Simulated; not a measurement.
# N8Be4Si4, r2SCAN: a self-consistent calculation at fixed positions

Program: an electronic-structure code (development build), plane waves with its own PAW datasets. The cell is a crystal's, with a point defect. It was generated, and needn't be a real material.

## Input

Lengths are in Å, energies in eV and positions fractional. Keys for the starting density, mixing and convergence are left out.

```yaml
crystal:
  lattice:
    - [4.946042, -0.033557, -0.030187]
    - [-0.038748, 5.817446, 0.069407]
    - [-0.028349, 0.056448, 4.789604]
  atoms:
    - { symbol: "N", position: [0.092477, 0.121895, 0.379524] }
    - { symbol: "N", position: [0.909294, 0.880392, 0.877205] }
    - { symbol: "N", position: [0.406667, 0.618291, 0.867643] }
    - { symbol: "N", position: [0.593668, 0.363932, 0.376117] }
    - { symbol: Be, position: [0.092526, 0.621097, 0.99526] }
    - { symbol: Be, position: [0.926655, 0.377858, 0.510399] }
    - { symbol: Be, position: [0.413946, 0.13184, 0.506549] }
    - { symbol: "N", position: [0.597458, 0.887919, 0.995993] }
    - { symbol: Be, position: [0.080478, 0.636603, 0.366562] }
    - { symbol: "N", position: [0.915713, 0.375581, 0.883376] }
    - { symbol: "N", position: [0.421508, 0.126068, 0.871823] }
    - { symbol: "N", position: [0.581296, 0.871468, 0.377989] }
    - { symbol: Si, position: [0.069947, 0.125664, 0.99884] }
    - { symbol: Si, position: [0.910198, 0.870532, 0.511718] }
    - { symbol: Si, position: [0.407873, 0.622526, 0.50275] }
    - { symbol: Si, position: [0.574463, 0.368645, 0.996488] }
kpoints:
  mp_grid: { grid: [4, 3, 4], shift: [0.5, 0.5, 0.5] }
magnetization:
  spin_polarized: false
scf:
  occupations: { method: methfessel_paxton, width: 0.0127 }
  lower_state_search: "off"
hamiltonian:
  pseudopotentials: { kind: paw }
  xc: r2scan
basis:
  ecutwfc: 500
```

## Result

- Free energy: -6007.3524 eV per cell, -375.4595 eV per atom (its zero depends on the PAW datasets)
- Energy extrapolated to zero smearing: -6007.3523 eV per cell
- Valence electrons: 64
- k-points at the start of the run: 24
- Spin: not polarised

Electrons near each atom are the smooth valence density's integral over a sphere (radii in Å: N 1.02, Be 1.31, Si 1.40). The spheres may overlap, only waves up to 11 Å⁻¹ are summed, and the values aren't ionic charges.

| Atom | Electrons |
|---|---|
| N 1 | 5.20 |
| N 2 | 5.24 |
| N 3 | 5.18 |
| N 4 | 5.19 |
| Be 5 | 3.22 |
| Be 6 | 2.90 |
| Be 7 | 3.45 |
| N 8 | 4.57 |
| Be 9 | 3.47 |
| N 10 | 5.29 |
| N 11 | 5.20 |
| N 12 | 5.14 |
| Si 13 | 5.28 |
| Si 14 | 5.29 |
| Si 15 | 5.09 |
| Si 16 | 5.41 |

Long-wave Fourier components of the smooth valence density, as the integral over the cell of the density times exp(-iG·r), in electrons:

| h k l | d, Å | Re | Im |
|---|---|---|---|
| 0 1 0 | 5.816 | 4.34 | -0.51 |
| 1 0 0 | 4.946 | -4.73 | 3.06 |
| 0 0 1 | 4.788 | 4.49 | 2.45 |
| 1 -1 0 | 3.792 | 3.20 | 3.49 |
| 1 1 0 | 3.743 | -0.09 | -1.87 |
| 0 1 1 | 3.740 | -0.93 | -0.73 |
| 0 1 -1 | 3.655 | 1.82 | 2.19 |
| 1 0 -1 | 3.461 | -1.24 | -0.32 |
| 1 0 1 | 3.420 | 0.71 | 2.34 |
| 1 -1 -1 | 3.009 | -2.41 | 3.56 |
| 1 1 1 | 2.958 | -5.13 | 0.85 |
| 1 1 -1 | 2.940 | -0.78 | 1.65 |
| 1 -1 1 | 2.938 | -2.77 | 0.54 |
| 0 2 0 | 2.908 | 0.05 | 4.92 |

This state isn't known to be the ground state.
